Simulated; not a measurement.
# Ta4Hf6Ga6, r2SCAN: a self-consistent calculation at fixed positions

Program: an electronic-structure code (development build), plane waves with its own PAW datasets. The cell is a known structure type with other elements put in, at an estimated volume. It was generated, and needn't be a real material.

## Input

Lengths are in Å, energies in eV and positions fractional. Keys for the starting density, mixing and convergence are left out.

```yaml
crystal:
  lattice:
    - [3.931752, 6.80999, 0.0]
    - [-3.931752, 6.80999, 0.0]
    - [0.0, 0.0, 5.436287]
  atoms:
    - { symbol: Ta, position: [0.3333, 0.3334, 0.0] }
    - { symbol: Ta, position: [0.6666, 0.6667, 0.5] }
    - { symbol: Ta, position: [0.6667, 0.6666, 0.0] }
    - { symbol: Ta, position: [0.3334, 0.3333, 0.5] }
    - { symbol: Hf, position: [0.244, 0.756, 0.25] }
    - { symbol: Hf, position: [0.244, 0.0, 0.75] }
    - { symbol: Hf, position: [0.0, 0.244, 0.25] }
    - { symbol: Hf, position: [0.756, 0.244, 0.75] }
    - { symbol: Hf, position: [0.756, 0.0, 0.25] }
    - { symbol: Hf, position: [0.0, 0.756, 0.75] }
    - { symbol: Ga, position: [0.61, 0.39, 0.25] }
    - { symbol: Ga, position: [0.61, 0.0, 0.75] }
    - { symbol: Ga, position: [0.0, 0.61, 0.25] }
    - { symbol: Ga, position: [0.39, 0.61, 0.75] }
    - { symbol: Ga, position: [0.39, 0.0, 0.25] }
    - { symbol: Ga, position: [0.0, 0.39, 0.75] }
kpoints:
  mp_grid: { grid: [3, 3, 4], shift: [0.0, 0.0, 0.5] }
magnetization:
  spin_polarized: false
scf:
  occupations: { method: fermi_dirac, width: 0.0158 }
  lower_state_search: "off"
hamiltonian:
  pseudopotentials: { kind: paw }
  xc: r2scan
basis:
  ecutwfc: 500
```

## Result

- Free energy: -156925.1331 eV per cell, -9807.8208 eV per atom (its zero depends on the PAW datasets)
- Energy extrapolated to zero smearing: -156925.1281 eV per cell
- Valence electrons: 286
- k-points at the start of the run: 12
- Spin: not polarised

Electrons near each atom are the smooth valence density's integral over a sphere (radii in Å: Ta 1.40, Hf 1.40, Ga 1.40). The spheres may overlap, only waves up to 11 Å⁻¹ are summed, and the values aren't ionic charges.

| Atom | Electrons |
|---|---|
| Ta 1 | 11.20 |
| Ta 2 | 11.20 |
| Ta 3 | 11.20 |
| Ta 4 | 11.20 |
| Hf 5 | 23.91 |
| Hf 6 | 23.91 |
| Hf 7 | 23.91 |
| Hf 8 | 23.91 |
| Hf 9 | 23.91 |
| Hf 10 | 23.91 |
| Ga 11 | 12.54 |
| Ga 12 | 12.54 |
| Ga 13 | 12.54 |
| Ga 14 | 12.54 |
| Ga 15 | 12.54 |
| Ga 16 | 12.54 |

Long-wave Fourier components of the smooth valence density, as its integral over the cell times exp(-iG·r), in electrons:

| h k l | d, Å | Re | Im |
|---|---|---|---|
| 0 1 0 | 6.810 | 15.6 | 0.00 |
| 1 0 0 | 6.810 | 15.6 | 0.00 |
| 1 1 0 | 6.810 | 15.6 | 0.00 |
| 1 -1 0 | 3.932 | -31.0 | 0.00 |
| 1 2 0 | 3.932 | -31.0 | 0.00 |
| 2 1 0 | 3.932 | -31.0 | 0.00 |
| 0 2 0 | 3.405 | -25.8 | 0.00 |
| 2 0 0 | 3.405 | -25.8 | 0.00 |
| 2 2 0 | 3.405 | -25.8 | 0.00 |
| 1 -1 1 | 3.186 | 26.7 | 0.00 |
| 1 -1 -1 | 3.186 | -26.7 | 0.00 |
| 1 2 1 | 3.186 | 26.7 | 0.00 |
| 1 2 -1 | 3.186 | -26.7 | 0.00 |
| 2 1 1 | 3.186 | -26.7 | 0.00 |

This state isn't known to be the ground state.
